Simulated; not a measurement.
# In3Ce3Pd3, PBE: a self-consistent calculation at fixed positions

Program: an electronic-structure code (development build), plane waves with its own PAW datasets. The cell is strained, with displaced atoms. It was generated, and needn't be a real material.

## Input

Lengths are in Å, energies in eV and positions fractional. Keys for the starting density, mixing and convergence are left out.

```yaml
crystal:
  lattice:
    - [3.809943, 6.712109, 0.002799]
    - [-3.858227, 6.739986, -0.008156]
    - [0.005715, -0.001614, 4.016852]
  atoms:
    - { symbol: In, position: [0.22149, 0.758273, 0.547747] }
    - { symbol: In, position: [0.766615, 0.979719, 0.522235] }
    - { symbol: In, position: [0.008779, 0.246659, 0.492612] }
    - { symbol: Ce, position: [0.600062, 0.40562, 0.040784] }
    - { symbol: Ce, position: [0.414135, 1.0e-05, 0.027687] }
    - { symbol: Ce, position: [0.018119, 0.564643, 0.028367] }
    - { symbol: Pd, position: [0.322832, 0.348179, 0.502929] }
    - { symbol: Pd, position: [0.704726, 0.649448, 0.49509] }
    - { symbol: Pd, position: [0.012607, 0.988322, 0.011318] }
kpoints:
  mp_grid: { grid: [3, 3, 5], shift: [0.5, 0.5, 0.5] }
magnetization:
  spin_polarized: false
scf:
  occupations: { method: fermi_dirac }
  lower_state_search: "off"
hamiltonian:
  pseudopotentials: { kind: paw }
  xc: pbe
basis:
  ecutwfc: 420
```

## Result

- Free energy: -57444.9272 eV per cell, -6382.7697 eV per atom (its zero depends on the PAW datasets)
- Energy extrapolated to zero smearing: -57444.5970 eV per cell
- Valence electrons: 129
- k-points at the start of the run: 23
- Spin: not polarised

Electrons near each atom are the smooth valence density's integral over a sphere (radii in Å: In 1.40, Ce 1.40, Pd 1.40). The spheres may overlap, only waves up to 11 Å⁻¹ are summed, and the values aren't ionic charges.

| Atom | Electrons |
|---|---|
| In 1 | 11.64 |
| In 2 | 11.58 |
| In 3 | 11.63 |
| Ce 4 | 9.30 |
| Ce 5 | 9.30 |
| Ce 6 | 9.42 |
| Pd 7 | 17.36 |
| Pd 8 | 17.34 |
| Pd 9 | 17.45 |

Long-wave Fourier components of the smooth valence density, as its integral over the cell times exp(-iG·r), in electrons:

| h k l | d, Å | Re | Im |
|---|---|---|---|
| 1 1 0 | 6.726 | 2.28 | 2.27 |
| 0 1 0 | 6.683 | 2.15 | 0.93 |
| 1 0 0 | 6.641 | 12.7 | -1.16 |
| 0 0 1 | 4.017 | -21.8 | -1.65 |
| 1 2 0 | 3.883 | 22.7 | 5.33 |
| 2 1 0 | 3.859 | 25.7 | -9.20 |
| 1 -1 0 | 3.834 | 24.3 | 0.14 |
| 1 1 -1 | 3.450 | 17.7 | -4.40 |
| 1 1 1 | 3.447 | 12.7 | -0.44 |
| 0 1 -1 | 3.447 | 17.9 | -2.11 |
| 1 0 1 | 3.440 | 9.82 | -1.75 |
| 0 1 1 | 3.438 | 12.1 | 1.14 |
| 1 0 -1 | 3.434 | 5.78 | -2.28 |
| 2 2 0 | 3.363 | 4.63 | 3.44 |

This state isn't known to be the ground state.
